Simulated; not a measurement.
# N2H8Nb2O4, PBE: a self-consistent calculation at fixed positions

Program: an electronic-structure code (development build), plane waves with its own PAW datasets. The cell is a known structure type with other elements put in, then strained and with its atoms displaced. It was generated, and needn't be a real material.

## Input

Lengths are in Å, energies in eV and positions fractional. Keys for the starting density, mixing and convergence are left out.

```yaml
crystal:
  lattice:
    - [6.22271, 0.012832, -0.035309]
    - [0.012832, 6.235781, 0.044429]
    - [-0.021011, 0.026437, 3.712492]
  atoms:
    - { symbol: "N", position: [0.005639, 0.998816, 0.50283] }
    - { symbol: "N", position: [0.502147, 0.502802, 0.502772] }
    - { symbol: H, position: [0.035589, 0.115391, 0.325878] }
    - { symbol: H, position: [0.114901, 0.963433, 0.670732] }
    - { symbol: H, position: [0.960051, 0.886091, 0.316467] }
    - { symbol: H, position: [0.883244, 0.043439, 0.677398] }
    - { symbol: H, position: [0.535683, 0.382368, 0.676873] }
    - { symbol: H, position: [0.616132, 0.536471, 0.3141] }
    - { symbol: H, position: [0.467937, 0.614296, 0.684238] }
    - { symbol: H, position: [0.385553, 0.465551, 0.327965] }
    - { symbol: Nb, position: [0.003397, 0.49992, 0.882993] }
    - { symbol: Nb, position: [0.497325, 0.998003, 0.109373] }
    - { symbol: O, position: [0.358417, 0.855585, 0.876275] }
    - { symbol: O, position: [0.857449, 0.645839, 0.123822] }
    - { symbol: O, position: [0.642528, 0.146952, 0.876509] }
    - { symbol: O, position: [0.143718, 0.355905, 0.120063] }
kpoints:
  mp_grid: { grid: [3, 3, 5], shift: [0.5, 0.0, 0.0] }
magnetization:
  spin_polarized: false
scf:
  occupations: { method: fermi_dirac }
  lower_state_search: "off"
hamiltonian:
  pseudopotentials: { kind: paw }
  xc: pbe
basis:
  ecutwfc: 420
```

## Result

- Free energy: -12259.6078 eV per cell, -766.2255 eV per atom (its zero depends on the PAW datasets)
- Energy extrapolated to zero smearing: -12259.5391 eV per cell
- Valence electrons: 68
- k-points at the start of the run: 23
- Spin: not polarised

Electrons near each atom are the smooth valence density's integral over a sphere (radii in Å: N 1.02, H 0.66, Nb 1.40, O 0.95). The spheres may overlap, only waves up to 11 Å⁻¹ are summed, and the values aren't ionic charges.

| Atom | Electrons |
|---|---|
| N 1 | 5.79 |
| N 2 | 5.78 |
| H 3 | 1.00 |
| H 4 | 1.11 |
| H 5 | 0.92 |
| H 6 | 0.90 |
| H 7 | 0.98 |
| H 8 | 0.94 |
| H 9 | 0.99 |
| H 10 | 0.99 |
| Nb 11 | 14.14 |
| Nb 12 | 14.24 |
| O 13 | 6.16 |
| O 14 | 6.03 |
| O 15 | 6.07 |
| O 16 | 6.16 |

Long-wave Fourier components of the smooth valence density, as its integral over the cell times exp(-iG·r), in electrons:

| h k l | d, Å | Re | Im |
|---|---|---|---|
| 0 1 0 | 6.235 | -0.04 | 0.18 |
| 1 0 0 | 6.222 | -0.07 | -0.44 |
| 1 1 0 | 4.414 | -14.1 | -0.26 |
| 1 -1 0 | 4.395 | -14.1 | -0.05 |
| 0 0 1 | 3.712 | 17.0 | 0.51 |
| 0 1 1 | 3.210 | 0.35 | -1.13 |
| 1 0 -1 | 3.204 | -0.33 | -1.03 |
| 1 0 1 | 3.172 | -0.16 | 0.67 |
| 0 1 -1 | 3.170 | -0.11 | 1.01 |
| 0 2 0 | 3.118 | 18.7 | 0.08 |
| 2 0 0 | 3.111 | 19.3 | -0.37 |
| 1 -1 -1 | 2.862 | -22.7 | 8.58 |
| 1 1 1 | 2.844 | -22.9 | 8.16 |
| 1 1 -1 | 2.838 | -22.6 | -7.78 |

This state isn't known to be the ground state.
